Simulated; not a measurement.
# HoV2O8K3, PBE: a self-consistent calculation at fixed positions

Program: an electronic-structure code (development build), plane waves with its own PAW datasets. The cell is disordered. It was generated, and needn't be a real material.

## Input

Lengths are in Å, energies in eV and positions fractional. Keys for the starting density, mixing and convergence are left out.

```yaml
crystal:
  lattice:
    - [6.528379, -0.076815, -1.322837]
    - [-0.096112, 6.082683, 0.031315]
    - [0.454777, -2.300751, 5.741544]
  atoms:
    - { symbol: Ho, position: [0.30856, 0.267138, 0.887694] }
    - { symbol: V, position: [0.450012, 0.806553, 0.248984] }
    - { symbol: V, position: [0.602077, 0.908421, 0.895851] }
    - { symbol: O, position: [0.549382, 0.184103, 0.49194] }
    - { symbol: O, position: [0.943693, 0.334692, 0.92948] }
    - { symbol: O, position: [0.205062, 0.110124, 0.205902] }
    - { symbol: O, position: [0.688237, 0.306343, 0.818512] }
    - { symbol: O, position: [0.793327, 0.698652, 0.658245] }
    - { symbol: O, position: [0.434288, 0.66954, 0.536565] }
    - { symbol: O, position: [0.098087, 0.561168, 0.351083] }
    - { symbol: O, position: [0.918081, 0.029796, 0.091715] }
    - { symbol: K, position: [0.899495, 0.015029, 0.498946] }
    - { symbol: K, position: [0.154324, 0.725312, 0.802517] }
    - { symbol: K, position: [0.724517, 0.404316, 0.260309] }
kpoints:
  mp_grid: { grid: [3, 3, 3], shift: [0.5, 0.0, 0.5] }
magnetization:
  spin_polarized: false
scf:
  occupations: { method: fermi_dirac }
  lower_state_search: "off"
hamiltonian:
  pseudopotentials: { kind: paw }
  xc: pbe
basis:
  ecutwfc: 420
```

## Result

- Free energy: -26275.6626 eV per cell, -1876.8330 eV per atom (its zero depends on the PAW datasets)
- Energy extrapolated to zero smearing: -26275.1007 eV per cell
- Valence electrons: 122
- k-points at the start of the run: 14
- Spin: not polarised

Electrons near each atom are the smooth valence density's integral over a sphere (radii in Å: Ho 1.40, V 1.40, O 0.95, K 1.40). The spheres may overlap, only waves up to 11 Å⁻¹ are summed, and the values aren't ionic charges.

| Atom | Electrons |
|---|---|
| Ho 1 | 18.85 |
| V 2 | 11.64 |
| V 3 | 11.75 |
| O 4 | 5.35 |
| O 5 | 5.37 |
| O 6 | 5.29 |
| O 7 | 5.33 |
| O 8 | 5.43 |
| O 9 | 5.37 |
| O 10 | 5.28 |
| O 11 | 5.37 |
| K 12 | 7.94 |
| K 13 | 7.99 |
| K 14 | 8.01 |

Long-wave Fourier components of the smooth valence density, as the integral over the cell of the density times exp(-iG·r), in electrons:

| h k l | d, Å | Re | Im |
|---|---|---|---|
| 1 0 0 | 6.605 | -12.2 | -1.90 |
| 0 0 1 | 5.722 | 13.3 | 6.96 |
| 0 1 0 | 5.643 | 8.84 | -6.28 |
| 0 1 -1 | 5.072 | -0.09 | -14.3 |
| 1 0 -1 | 4.625 | -0.97 | -7.94 |
| 1 -1 0 | 4.454 | -1.05 | 8.59 |
| 1 1 0 | 4.144 | -7.53 | -0.58 |
| 1 1 -1 | 4.117 | 3.45 | 7.86 |
| 1 0 1 | 4.076 | -0.96 | -10.2 |
| 1 -1 1 | 3.935 | 9.91 | 10.6 |
| 0 1 1 | 3.429 | 10.2 | -17.6 |
| 2 0 0 | 3.303 | -3.13 | 5.08 |
| 1 -1 -1 | 3.206 | 1.11 | -4.55 |
| 0 1 -2 | 3.051 | -6.32 | -4.77 |

This state isn't known to be the ground state. Spin polarisation was switched off, and a magnetic state may lie much lower.
